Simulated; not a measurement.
# Rh4Lu2, r2SCAN: a self-consistent calculation at fixed positions

Program: an electronic-structure code (development build), plane waves with its own PAW datasets. The cell matches entry 1523661 of the Crystallography Open Database, at 1.044 times its volume per atom.

## Input

Lengths are in Å, energies in eV and positions fractional. Keys for the starting density, mixing and convergence are left out.

```yaml
crystal:
  lattice:
    - [0.0, 3.730618, 3.730618]
    - [3.730618, 0.0, 3.730618]
    - [3.730618, 3.730618, 0.0]
  atoms:
    - { symbol: Rh, position: [0.625, 0.625, 0.625] }
    - { symbol: Rh, position: [0.125, 0.625, 0.625] }
    - { symbol: Rh, position: [0.625, 0.625, 0.125] }
    - { symbol: Rh, position: [0.625, 0.125, 0.625] }
    - { symbol: Lu, position: [0.0, 0.0, 0.0] }
    - { symbol: Lu, position: [0.25, 0.25, 0.25] }
kpoints:
  mp_grid: { grid: [4, 4, 4], shift: [0.0, 0.0, 0.0] }
magnetization:
  spin_polarized: false
scf:
  occupations: { method: fermi_dirac }
  lower_state_search: "off"
hamiltonian:
  pseudopotentials: { kind: paw }
  xc: r2scan
basis:
  ecutwfc: 500
```

## Result

- Free energy: -55153.1783 eV per cell, -9192.1964 eV per atom (its zero depends on the PAW datasets)
- Energy extrapolated to zero smearing: -55153.1025 eV per cell
- Valence electrons: 118
- k-points at the start of the run: 8
- Spin: not polarised

Electrons near each atom are the smooth valence density's integral over a sphere (radii in Å: Rh 1.40, Lu 1.40). The spheres may overlap, only waves up to 11 Å⁻¹ are summed, and the values aren't ionic charges.

| Atom | Electrons |
|---|---|
| Rh 1 | 16.44 |
| Rh 2 | 16.44 |
| Rh 3 | 16.44 |
| Rh 4 | 16.44 |
| Lu 5 | 22.89 |
| Lu 6 | 22.89 |

Long-wave Fourier components of the smooth valence density, as the integral over the cell of the density times exp(-iG·r), in electrons:

| h k l | d, Å | Re | Im |
|---|---|---|---|
| 0 0 1 | 4.308 | 1.27 | -1.27 |
| 0 1 0 | 4.308 | 1.27 | -1.27 |
| 1 0 0 | 4.308 | 1.27 | -1.27 |
| 1 1 1 | 4.308 | 1.27 | 1.27 |
| 0 1 -1 | 2.638 | 31.5 | 0.00 |
| 1 0 -1 | 2.638 | 31.5 | 0.00 |
| 1 1 2 | 2.638 | 31.5 | 0.00 |
| 1 2 1 | 2.638 | 31.5 | 0.00 |
| 1 -1 0 | 2.638 | 31.5 | 0.00 |
| 2 1 1 | 2.638 | 31.5 | 0.00 |
| 0 1 2 | 2.250 | 25.2 | 25.2 |
| 0 2 1 | 2.250 | 25.2 | 25.2 |
| 1 0 2 | 2.250 | 25.2 | 25.2 |
| 1 1 -1 | 2.250 | 25.2 | -25.2 |

This state isn't known to be the ground state.
